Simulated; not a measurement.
# Be2F11Ba2Rb, r2SCAN: a self-consistent calculation at fixed positions

Program: an electronic-structure code (development build), plane waves with its own PAW datasets. The cell is a known structure type with other elements put in, then strained and with its atoms displaced. It was generated, and needn't be a real material.

## Input

Lengths are in Å, energies in eV and positions fractional. Keys for the starting density, mixing and convergence are left out.

```yaml
crystal:
  lattice:
    - [0.086499, 5.854743, -0.023975]
    - [5.86716, 0.086499, -0.032297]
    - [3.017095, 3.000511, -7.016223]
  atoms:
    - { symbol: Be, position: [0.629151, 0.626687, 0.748105] }
    - { symbol: Be, position: [0.373308, 0.373164, 0.249894] }
    - { symbol: F, position: [0.579869, 0.579678, 0.274013] }
    - { symbol: F, position: [0.590635, 0.146187, 0.268484] }
    - { symbol: F, position: [0.148764, 0.146938, 0.264228] }
    - { symbol: F, position: [0.147986, 0.596194, 0.267579] }
    - { symbol: F, position: [0.413775, 0.849239, 0.731104] }
    - { symbol: F, position: [0.413531, 0.41195, 0.731943] }
    - { symbol: F, position: [0.847886, 0.414247, 0.731045] }
    - { symbol: F, position: [0.861105, 0.856972, 0.729612] }
    - { symbol: F, position: [0.246768, 0.251812, 0.503026] }
    - { symbol: F, position: [0.753359, 0.751922, 0.495214] }
    - { symbol: F, position: [0.497671, 0.500258, 0.998828] }
    - { symbol: Ba, position: [0.750195, 0.249364, 0.49723] }
    - { symbol: Ba, position: [0.251633, 0.750168, 0.500601] }
    - { symbol: Rb, position: [0.996585, 0.00481, 0.00369] }
kpoints:
  mp_grid: { grid: [4, 4, 3], shift: [0.5, 0.0, 0.0] }
magnetization:
  spin_polarized: false
scf:
  occupations: { method: fermi_dirac }
  lower_state_search: "off"
hamiltonian:
  pseudopotentials: { kind: paw }
  xc: r2scan
basis:
  ecutwfc: 500
```

## Result

- Free energy: -24318.3865 eV per cell, -1519.8992 eV per atom (its zero depends on the PAW datasets)
- Energy extrapolated to zero smearing: -24318.1223 eV per cell
- Valence electrons: 110
- k-points at the start of the run: 24
- Spin: not polarised

Electrons near each atom are the smooth valence density's integral over a sphere (radii in Å: Be 1.31, F 0.96, Ba 1.40, Rb 1.40). The spheres may overlap, only waves up to 11 Å⁻¹ are summed, and the values aren't ionic charges.

| Atom | Electrons |
|---|---|
| Be 1 | 3.13 |
| Be 2 | 3.03 |
| F 3 | 6.70 |
| F 4 | 6.70 |
| F 5 | 6.70 |
| F 6 | 6.69 |
| F 7 | 6.69 |
| F 8 | 6.68 |
| F 9 | 6.70 |
| F 10 | 6.69 |
| F 11 | 6.68 |
| F 12 | 6.68 |
| F 13 | 6.69 |
| Ba 14 | 7.38 |
| Ba 15 | 7.38 |
| Rb 16 | 7.44 |

Long-wave Fourier components of the smooth valence density, as its integral over the cell times exp(-iG·r), in electrons:

| h k l | d, Å | Re | Im |
|---|---|---|---|
| 0 0 1 | 6.988 | -21.3 | -0.31 |
| 0 1 1 | 5.429 | -7.50 | -0.86 |
| 1 0 1 | 5.414 | -7.56 | -0.31 |
| 0 1 0 | 5.387 | -7.85 | -0.12 |
| 1 0 0 | 5.383 | -7.85 | -0.18 |
| 1 1 1 | 4.205 | 16.8 | -0.39 |
| 1 -1 0 | 4.083 | 16.9 | 0.09 |
| 0 1 2 | 3.668 | 6.65 | -0.97 |
| 1 0 2 | 3.659 | 6.53 | -0.69 |
| 1 0 -1 | 3.631 | 7.19 | -0.28 |
| 0 1 -1 | 3.628 | 7.28 | -0.15 |
| 1 1 2 | 3.625 | 6.87 | -0.06 |
| 1 1 0 | 3.581 | 9.64 | 0.56 |
| 1 -1 -1 | 3.529 | 7.66 | -0.04 |

This state isn't known to be the ground state.
